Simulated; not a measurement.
# NaBa2CO6, HSE06: a self-consistent calculation at fixed positions

Program: an electronic-structure code (development build), plane waves with its own PAW datasets. The cell is a known structure type with other elements put in, then strained and with its atoms displaced. It was generated, and needn't be a real material.

## Input

Lengths are in Å, energies in eV and positions fractional. Keys for the starting density, mixing and convergence are left out.

```yaml
crystal:
  lattice:
    - [0.083954, 4.368355, 3.966225]
    - [4.253972, -0.032294, 4.082473]
    - [4.124008, 4.354639, 0.097671]
  atoms:
    - { symbol: Na, position: [0.454057, 0.534236, 0.478357] }
    - { symbol: Ba, position: [0.27067, 0.245733, 0.254874] }
    - { symbol: Ba, position: [0.751424, 0.786994, 0.736212] }
    - { symbol: C, position: [0.986241, 0.032944, 0.002638] }
    - { symbol: O, position: [0.771147, 0.230635, 0.216971] }
    - { symbol: O, position: [0.249138, 0.761831, 0.225509] }
    - { symbol: O, position: [0.257826, 0.747417, 0.764226] }
    - { symbol: O, position: [0.794474, 0.212976, 0.791256] }
    - { symbol: O, position: [0.226316, 0.216898, 0.793826] }
    - { symbol: O, position: [0.793592, 0.795692, 0.22185] }
kpoints:
  mp_grid: { grid: [2, 2, 2], shift: [0, 0, 0] }
magnetization:
  spin_polarized: false
scf:
  occupations: { method: fermi_dirac }
hamiltonian:
  pseudopotentials: { kind: paw }
  xc: hse06
basis:
  ecutwfc: 420
```

## Result

The hybrid ran on the mesh above. Its free energy and density were then corrected to a 4×4×4 mesh, by adding the change that a PBE run showed between the two meshes.

- Free energy: -17039.7873 eV per cell, -1703.9787 eV per atom (its zero depends on the PAW datasets)
- Valence electrons: 69
- k-points at the start of the run: 8
- Spin: not polarised

Electrons near each atom are the smooth valence density's integral over a sphere (radii in Å: Na 1.40, Ba 1.40, C 1.06, O 0.95). The spheres may overlap, only waves up to 11 Å⁻¹ are summed, and the values aren't ionic charges.

| Atom | Electrons |
|---|---|
| Na 1 | 8.76 |
| Ba 2 | 7.34 |
| Ba 3 | 7.34 |
| C 4 | 3.35 |
| O 5 | 5.53 |
| O 6 | 5.47 |
| O 7 | 5.40 |
| O 8 | 5.51 |
| O 9 | 5.51 |
| O 10 | 5.45 |

Long-wave Fourier components of the smooth valence density, as its integral over the cell times exp(-iG·r), in electrons:

| h k l | d, Å | Re | Im |
|---|---|---|---|
| 0 1 0 | 4.911 | 1.80 | 0.94 |
| 1 1 1 | 4.864 | 1.49 | -2.60 |
| 1 0 0 | 4.720 | -1.04 | -2.33 |
| 0 0 1 | 4.701 | 0.75 | -1.22 |
| 1 0 1 | 4.377 | 9.35 | 4.16 |
| 0 1 1 | 4.143 | 9.76 | -2.31 |
| 1 1 0 | 3.971 | 11.1 | 2.12 |
| 1 -1 0 | 3.025 | 6.25 | 7.11 |
| 1 1 2 | 2.993 | 6.89 | -0.05 |
| 0 1 -1 | 2.947 | 7.23 | -4.61 |
| 1 2 1 | 2.945 | 7.39 | -2.01 |
| 2 1 1 | 2.935 | 6.87 | 4.96 |
| 1 0 -1 | 2.794 | 6.47 | 1.23 |
| 1 -1 1 | 2.626 | -6.91 | -2.41 |

This state isn't known to be the ground state.
